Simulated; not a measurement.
# O8Ca2Ge2Li4, r2SCAN: a self-consistent calculation at fixed positions

Program: an electronic-structure code (development build), plane waves with its own PAW datasets. The cell is a slab in vacuum. It was generated, and needn't be a real material.

## Input

Lengths are in Å, energies in eV and positions fractional. Keys for the starting density, mixing and convergence are left out.

```yaml
crystal:
  lattice:
    - [5.008231, 0.0, 0.0]
    - [-2.230435, -4.453717, 0.0]
    - [0.0, 0.0, 24.87893782]
  atoms:
    - { symbol: O, position: [0.283772, 0.1055, 0.43886711] }
    - { symbol: O, position: [0.676208, 0.738708, 0.60441999] }
    - { symbol: O, position: [0.708751, 0.691695, 0.48947434] }
    - { symbol: O, position: [0.086751, 0.313467, 0.65834554] }
    - { symbol: O, position: [0.728056, 0.845278, 0.3730823] }
    - { symbol: O, position: [0.135963, 0.503593, 0.5389227] }
    - { symbol: O, position: [0.069337, 0.523198, 0.38988471] }
    - { symbol: O, position: [0.453479, 0.146901, 0.55759706] }
    - { symbol: Ca, position: [0.814292, 0.207701, 0.46486227] }
    - { symbol: Ca, position: [0.208082, 0.829548, 0.62818295] }
    - { symbol: Ge, position: [0.10583, 0.872631, 0.38120574] }
    - { symbol: Ge, position: [0.501967, 0.523773, 0.54844203] }
    - { symbol: Li, position: [0.774131, 0.223114, 0.34165446] }
    - { symbol: Li, position: [0.153046, 0.856726, 0.50710902] }
    - { symbol: Li, position: [0.454445, 0.536583, 0.42171321] }
    - { symbol: Li, position: [0.83365, 0.153084, 0.58502715] }
kpoints:
  mp_grid: { grid: [4, 4, 1], shift: [0.0, 0.0, 0.0] }
magnetization:
  spin_polarized: false
scf:
  occupations: { method: fermi_dirac }
  lower_state_search: "off"
hamiltonian:
  pseudopotentials: { kind: paw }
  xc: r2scan
efield:
  axis: 3
  dipole_correction: true
  amplitude: -0.055
basis:
  ecutwfc: 500
```

## Result

- Free energy: -17628.8610 eV per cell, -1101.8038 eV per atom (its zero depends on the PAW datasets)
- Energy extrapolated to zero smearing: -17628.7072 eV per cell
- Valence electrons: 108
- k-points at the start of the run: 10
- Spin: not polarised

Electrons near each atom are the smooth valence density's integral over a sphere (radii in Å: O 0.95, Ca 1.40, Ge 1.40, Li 1.40). The spheres may overlap, only waves up to 11 Å⁻¹ are summed, and the values aren't ionic charges.

| Atom | Electrons |
|---|---|
| O 1 | 5.71 |
| O 2 | 5.75 |
| O 3 | 5.77 |
| O 4 | 5.39 |
| O 5 | 5.67 |
| O 6 | 5.76 |
| O 7 | 5.82 |
| O 8 | 5.77 |
| Ca 9 | 8.41 |
| Ca 10 | 8.36 |
| Ge 11 | 14.28 |
| Ge 12 | 14.82 |
| Li 13 | 2.95 |
| Li 14 | 3.62 |
| Li 15 | 3.48 |
| Li 16 | 3.43 |

Long-wave Fourier components of the smooth valence density, as its integral over the cell times exp(-iG·r), in electrons:

| h k l | d, Å | Re | Im |
|---|---|---|---|
| 0 0 1 | 24.879 | -89.4 | -0.98 |
| 0 0 2 | 12.440 | 45.0 | 1.37 |
| 0 0 3 | 8.293 | -0.43 | 0.15 |
| 0 0 4 | 6.220 | -22.9 | -4.74 |
| 0 0 5 | 4.976 | 20.8 | 11.4 |
| 1 0 0 | 4.478 | 5.18 | -6.14 |
| 0 1 0 | 4.454 | -1.72 | 10.7 |
| 1 0 1 | 4.407 | 3.43 | -4.24 |
| 1 0 -1 | 4.407 | -4.25 | 11.5 |
| 0 1 1 | 4.384 | 7.03 | -15.6 |
| 0 1 -1 | 4.384 | -0.11 | -0.24 |
| 1 -1 0 | 4.249 | 6.81 | -2.21 |
| 1 0 2 | 4.213 | -13.3 | 16.9 |
| 1 0 -2 | 4.213 | -6.52 | -12.6 |

This state isn't known to be the ground state.
